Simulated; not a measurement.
# Lu2P2O8, PBE: a self-consistent calculation at fixed positions

Program: an electronic-structure code (development build), plane waves with its own PAW datasets. The cell is a known structure type with other elements put in, then strained and with its atoms displaced. It was generated, and needn't be a real material.

## Input

Lengths are in Å, energies in eV and positions fractional. Keys for the starting density, mixing and convergence are left out.

```yaml
crystal:
  lattice:
    - [-3.366177, 3.405368, 3.037567]
    - [3.365794, -3.425534, 3.059644]
    - [3.372422, 3.43178, -3.06007]
  atoms:
    - { symbol: Lu, position: [0.877979, 0.120502, 0.753052] }
    - { symbol: Lu, position: [0.124901, 0.871287, 0.250733] }
    - { symbol: P, position: [0.622676, 0.375925, 0.230533] }
    - { symbol: P, position: [0.382579, 0.624953, 0.766203] }
    - { symbol: O, position: [0.639832, 0.194659, 0.431525] }
    - { symbol: O, position: [0.198657, 0.271938, 0.573839] }
    - { symbol: O, position: [0.26974, 0.195041, 0.08165] }
    - { symbol: O, position: [0.19335, 0.621709, 0.924806] }
    - { symbol: O, position: [0.378372, 0.818728, 0.564037] }
    - { symbol: O, position: [0.8046, 0.363784, 0.059029] }
    - { symbol: O, position: [0.720338, 0.779, 0.941373] }
    - { symbol: O, position: [0.813069, 0.741234, 0.435129] }
kpoints:
  mp_grid: { grid: [4, 4, 4], shift: [0.5, 0.0, 0.0] }
magnetization:
  spin_polarized: false
scf:
  occupations: { method: fermi_dirac }
  lower_state_search: "off"
hamiltonian:
  pseudopotentials: { kind: paw }
  xc: pbe
basis:
  ecutwfc: 420
```

## Result

- Free energy: -35528.9466 eV per cell, -2960.7455 eV per atom (its zero depends on the PAW datasets)
- Energy extrapolated to zero smearing: -35528.9466 eV per cell
- Valence electrons: 108
- k-points at the start of the run: 32
- Spin: not polarised

Electrons near each atom are the smooth valence density's integral over a sphere (radii in Å: Lu 1.40, P 1.39, O 0.95). The spheres may overlap, only waves up to 11 Å⁻¹ are summed, and the values aren't ionic charges.

| Atom | Electrons |
|---|---|
| Lu 1 | 23.15 |
| Lu 2 | 23.15 |
| P 3 | 7.56 |
| P 4 | 8.07 |
| O 5 | 5.73 |
| O 6 | 5.86 |
| O 7 | 5.86 |
| O 8 | 5.90 |
| O 9 | 5.72 |
| O 10 | 5.87 |
| O 11 | 5.90 |
| O 12 | 5.82 |

Long-wave Fourier components of the smooth valence density, as its integral over the cell times exp(-iG·r), in electrons:

| h k l | d, Å | Re | Im |
|---|---|---|---|
| 0 0 1 | 4.804 | 0.75 | -0.06 |
| 1 -1 0 | 4.795 | 0.18 | 0.08 |
| 0 1 -1 | 4.566 | -25.3 | 0.05 |
| 1 0 0 | 4.536 | 23.7 | 0.04 |
| 1 0 -1 | 4.521 | 22.8 | 0.35 |
| 0 1 0 | 4.521 | 23.6 | 0.52 |
| 1 -1 1 | 3.418 | -46.7 | 1.10 |
| 1 -1 -1 | 3.369 | 46.9 | -0.61 |
| 1 1 -1 | 3.049 | -0.17 | -1.01 |
| 0 1 -2 | 2.735 | -10.9 | 0.84 |
| 1 -2 1 | 2.732 | -10.6 | -0.17 |
| 1 0 1 | 2.722 | -11.7 | 0.61 |
| 2 -1 0 | 2.719 | -11.3 | 0.25 |
| 1 0 -2 | 2.713 | -11.4 | 1.07 |

This state isn't known to be the ground state.
